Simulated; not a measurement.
# Gd2O2, PBE: a self-consistent calculation at fixed positions

Program: an electronic-structure code (development build), plane waves with its own PAW datasets. The cell is strained, with displaced atoms. It was generated, and needn't be a real material.

## Input

Lengths are in Å, energies in eV and positions fractional. Keys for the starting density, mixing and convergence are left out.

```yaml
crystal:
  lattice:
    - [-2.674001, 5.239849, 2.705875]
    - [2.721152, 0.003373, 2.746281]
    - [2.719149, 2.639811, 0.005376]
  atoms:
    - { symbol: Gd, position: [0.990327, 0.016095, 0.969349] }
    - { symbol: Gd, position: [0.494533, 0.510167, 0.968915] }
    - { symbol: O, position: [0.12085, 0.384958, 0.229773] }
    - { symbol: O, position: [0.604511, 0.831756, 0.271045] }
kpoints:
  mp_grid: { grid: [3, 6, 6], shift: [0.0, 0.5, 0.5] }
magnetization:
  spin_polarized: false
scf:
  occupations: { method: fermi_dirac }
  lower_state_search: "off"
hamiltonian:
  pseudopotentials: { kind: paw }
  xc: pbe
basis:
  ecutwfc: 420
```

## Result

- Free energy: -19791.7075 eV per cell, -4947.9269 eV per atom (its zero depends on the PAW datasets)
- Energy extrapolated to zero smearing: -19790.9258 eV per cell
- Valence electrons: 48
- k-points at the start of the run: 54
- Spin: not polarised

Electrons near each atom are the smooth valence density's integral over a sphere (radii in Å: Gd 1.40, O 0.95). The spheres may overlap, only waves up to 11 Å⁻¹ are summed, and the values aren't ionic charges.

| Atom | Electrons |
|---|---|
| Gd 1 | 15.94 |
| Gd 2 | 16.02 |
| O 3 | 5.66 |
| O 4 | 5.67 |

Long-wave Fourier components of the smooth valence density, as its integral over the cell times exp(-iG·r), in electrons:

| h k l | d, Å | Re | Im |
|---|---|---|---|
| 1 0 0 | 6.163 | -0.41 | -0.03 |
| 0 1 0 | 3.293 | -1.30 | 0.59 |
| 0 1 1 | 3.274 | 0.27 | -0.18 |
| 1 0 1 | 3.199 | 0.50 | -0.22 |
| 1 1 1 | 3.117 | 20.0 | 12.6 |
| 1 -1 0 | 3.112 | 21.9 | 12.1 |
| 0 0 1 | 3.110 | 21.4 | -5.02 |
| 2 0 0 | 3.081 | 23.0 | -7.02 |
| 1 1 0 | 2.733 | 11.3 | -2.18 |
| 1 -1 -1 | 2.708 | 10.8 | -1.02 |
| 2 0 1 | 2.629 | 9.87 | 4.10 |
| 1 0 -1 | 2.486 | 1.14 | -0.66 |
| 2 1 1 | 2.461 | 0.93 | -0.43 |
| 2 -1 0 | 2.447 | -0.50 | 1.12 |

This state isn't known to be the ground state.
